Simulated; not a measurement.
# IAs4O6K, a composed functional: a self-consistent calculation at fixed positions

Program: an electronic-structure code (development build), plane waves with its own PAW datasets. The cell is disordered. It was generated, and needn't be a real material.

## Input

Lengths are in Å, energies in eV and positions fractional. Keys for the starting density, mixing and convergence are left out.

```yaml
crystal:
  lattice:
    - [6.088598, -1.155416, -0.030252]
    - [0.143782, 6.25051, 0.430054]
    - [-0.343621, 0.794053, 6.497079]
  atoms:
    - { symbol: I, position: [0.774469, 0.195888, 0.050059] }
    - { symbol: As, position: [0.578371, 0.78744, 0.894333] }
    - { symbol: As, position: [0.287116, 0.988901, 0.520218] }
    - { symbol: As, position: [0.148286, 0.01441, 0.925488] }
    - { symbol: As, position: [0.445368, 0.385861, 0.744702] }
    - { symbol: O, position: [0.245191, 0.573453, 0.154325] }
    - { symbol: O, position: [0.529291, 0.649922, 0.416545] }
    - { symbol: O, position: [0.550608, 0.462231, 0.183594] }
    - { symbol: O, position: [0.181279, 0.65983, 0.83245] }
    - { symbol: O, position: [0.433309, 0.913112, 0.199229] }
    - { symbol: O, position: [0.736473, 0.90211, 0.543204] }
    - { symbol: K, position: [0.930796, 0.398856, 0.516305] }
kpoints:
  mp_grid: { grid: [3, 3, 3], shift: [0.0, 0.5, 0.5] }
magnetization:
  spin_polarized: false
scf:
  occupations: { method: fermi_dirac }
  lower_state_search: "off"
hamiltonian:
  pseudopotentials: { kind: paw }
  xc: { exchange: { rpbe: 0.4, rpw86: 0.6 }, correlation: pbesol }
basis:
  ecutwfc: 420
```

## Result

- Free energy: -32063.2444 eV per cell, -2671.9370 eV per atom (its zero depends on the PAW datasets)
- Energy extrapolated to zero smearing: -32063.0569 eV per cell
- Valence electrons: 122
- k-points at the start of the run: 14
- Spin: not polarised

Electrons near each atom are the smooth valence density's integral over a sphere (radii in Å: I 1.40, As 1.40, O 0.95, K 1.40). The spheres may overlap, only waves up to 11 Å⁻¹ are summed, and the values aren't ionic charges.

| Atom | Electrons |
|---|---|
| I 1 | 14.94 |
| As 2 | 13.40 |
| As 3 | 13.41 |
| As 4 | 13.54 |
| As 5 | 13.57 |
| O 6 | 5.20 |
| O 7 | 5.19 |
| O 8 | 5.26 |
| O 9 | 5.30 |
| O 10 | 5.29 |
| O 11 | 5.27 |
| K 12 | 7.81 |

Long-wave Fourier components of the smooth valence density, as the integral over the cell of the density times exp(-iG·r), in electrons:

| h k l | d, Å | Re | Im |
|---|---|---|---|
| 0 0 1 | 6.430 | 14.9 | 14.0 |
| 1 0 0 | 6.106 | -24.1 | -8.72 |
| 0 1 0 | 6.084 | 11.0 | 2.20 |
| 0 1 1 | 4.873 | 3.18 | -0.74 |
| 1 -1 0 | 4.681 | -1.15 | 5.54 |
| 1 0 -1 | 4.542 | -8.86 | 7.60 |
| 1 0 1 | 4.322 | 8.17 | 3.99 |
| 1 -1 -1 | 4.144 | -7.59 | -4.44 |
| 0 1 -1 | 4.073 | 5.51 | -4.94 |
| 1 1 0 | 4.015 | 17.0 | -19.2 |
| 1 1 1 | 3.543 | 14.1 | 2.30 |
| 1 -1 1 | 3.504 | 4.54 | 25.1 |
| 1 1 -1 | 3.283 | 22.8 | 8.81 |
| 0 0 2 | 3.215 | 17.5 | 2.88 |

This state isn't known to be the ground state.
